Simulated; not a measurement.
# MnO2, r2SCAN: a self-consistent calculation at fixed positions

Program: an electronic-structure code (development build), plane waves with its own PAW datasets. The cell is a crystal's, with a point defect. It was generated, and needn't be a real material.

## Input

Lengths are in Å, energies in eV and positions fractional. Keys for the starting density, mixing and convergence are left out.

```yaml
crystal:
  lattice:
    - [-2.206437, 4.377439, 2.182082]
    - [2.266713, -0.034662, 2.311682]
    - [2.206517, 2.175993, 0.025534]
  atoms:
    - { symbol: Mn, position: [0.024394, 0.954854, 0.958356] }
    - { symbol: O, position: [0.258969, 0.786409, 0.460509] }
    - { symbol: O, position: [0.803489, 0.192356, 0.549213] }
kpoints:
  mp_grid: { grid: [4, 6, 7], shift: [0.5, 0.0, 0.0] }
magnetization:
  spin_polarized: true
scf:
  occupations: { method: fermi_dirac }
hamiltonian:
  pseudopotentials: { kind: paw }
  xc: r2scan
basis:
  ecutwfc: 500
```

## Result

- Free energy: -5039.4724 eV per cell, -1679.8241 eV per atom (its zero depends on the PAW datasets)
- Energy extrapolated to zero smearing: -5039.4673 eV per cell
- Valence electrons: 27
- k-points at the start of the run: 84
- Spin: collinear
- Total spin moment of the cell: about 3.0 μB

Electrons near each atom are the smooth valence density's integral over a sphere (radii in Å: Mn 1.40, O 0.95). The spheres may overlap, only waves up to 11 Å⁻¹ are summed, and the values aren't ionic charges. The spin moments are the program's own, from other spheres that don't overlap.

| Atom | Electrons | Spin moment, μB |
|---|---|---|
| Mn 1 | 14.35 | 3.03 |
| O 2 | 5.46 | -0.32 |
| O 3 | 5.51 | -0.23 |

Long-wave Fourier components of the smooth valence density, as its integral over the cell times exp(-iG·r), in electrons:

| h k l | d, Å | Re | Im |
|---|---|---|---|
| 1 0 0 | 5.065 | 13.9 | -2.22 |
| 0 1 0 | 2.766 | 11.7 | 2.84 |
| 0 1 1 | 2.694 | 7.94 | 4.91 |
| 1 0 1 | 2.646 | 6.09 | 1.74 |
| 1 -1 0 | 2.631 | 1.47 | -2.08 |
| 1 1 1 | 2.576 | 0.81 | 4.81 |
| 0 0 1 | 2.539 | 1.33 | 2.64 |
| 2 0 0 | 2.532 | 1.91 | 0.06 |
| 1 1 0 | 2.265 | 15.2 | 0.22 |
| 1 -1 -1 | 2.220 | 12.8 | -6.83 |
| 2 0 1 | 2.191 | 13.2 | -2.68 |
| 2 -1 0 | 2.058 | 3.34 | -2.80 |
| 2 1 1 | 2.035 | 5.86 | 2.39 |
| 1 0 -1 | 2.018 | 7.68 | -3.20 |

This state isn't known to be the ground state.
